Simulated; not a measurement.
# F2Ba2O2Pd, a composed functional: a self-consistent calculation at fixed positions

Program: an electronic-structure code (development build), plane waves with its own PAW datasets. The cell is strained, with displaced atoms. It was generated, and needn't be a real material.

## Input

Lengths are in Å, energies in eV and positions fractional. Keys for the starting density, mixing and convergence are left out.

```yaml
crystal:
  lattice:
    - [-0.040319, 4.074393, 0.042833]
    - [4.158954, -0.040319, -0.015752]
    - [2.086039, 1.944373, -6.781566]
  atoms:
    - { symbol: F, position: [0.720089, 0.220395, 0.496986] }
    - { symbol: F, position: [0.227164, 0.735516, 0.50351] }
    - { symbol: Ba, position: [0.374936, 0.369609, 0.264452] }
    - { symbol: Ba, position: [0.652691, 0.64638, 0.734807] }
    - { symbol: O, position: [0.497017, 0.053065, 0.994101] }
    - { symbol: O, position: [0.010567, 0.489387, 0.012334] }
    - { symbol: Pd, position: [0.978709, 0.988832, 0.008336] }
kpoints:
  mp_grid: { grid: [5, 5, 3], shift: [0.5, 0.0, 0.0] }
magnetization:
  spin_polarized: false
scf:
  occupations: { method: methfessel_paxton, width: 0.0356 }
  lower_state_search: "off"
hamiltonian:
  pseudopotentials: { kind: paw }
  xc: { exchange: r2scan, correlation: pbesol }
basis:
  ecutwfc: 500
```

## Result

- Free energy: -21713.8119 eV per cell, -3101.9731 eV per atom (its zero depends on the PAW datasets)
- Energy extrapolated to zero smearing: -21713.8120 eV per cell
- Valence electrons: 64
- k-points at the start of the run: 38
- Spin: not polarised

Electrons near each atom are the smooth valence density's integral over a sphere (radii in Å: F 0.96, Ba 1.40, O 0.95, Pd 1.40). The spheres may overlap, only waves up to 11 Å⁻¹ are summed, and the values aren't ionic charges.

| Atom | Electrons |
|---|---|
| F 1 | 6.78 |
| F 2 | 6.77 |
| Ba 3 | 7.46 |
| Ba 4 | 7.44 |
| O 5 | 5.71 |
| O 6 | 5.71 |
| Pd 7 | 17.42 |

Long-wave Fourier components of the smooth valence density, as the integral over the cell of the density times exp(-iG·r), in electrons:

| h k l | d, Å | Re | Im |
|---|---|---|---|
| 0 0 1 | 6.794 | 12.8 | -1.08 |
| 0 1 1 | 3.985 | 5.30 | -0.97 |
| 0 1 0 | 3.968 | 7.24 | -0.67 |
| 1 0 0 | 3.924 | 6.63 | 1.91 |
| 1 0 1 | 3.879 | 6.87 | 0.76 |
| 0 0 2 | 3.397 | 25.6 | -1.77 |
| 0 1 2 | 3.075 | 18.2 | -1.29 |
| 1 0 -1 | 3.061 | 17.4 | 1.81 |
| 0 1 -1 | 3.052 | 16.9 | -1.24 |
| 1 0 2 | 2.997 | 16.1 | -1.63 |
| 1 -1 0 | 2.938 | -1.63 | -0.77 |
| 1 1 1 | 2.882 | -1.60 | -0.80 |
| 1 -1 -1 | 2.717 | 12.4 | 0.48 |
| 1 -1 1 | 2.677 | 12.5 | -0.33 |

This state isn't known to be the ground state.
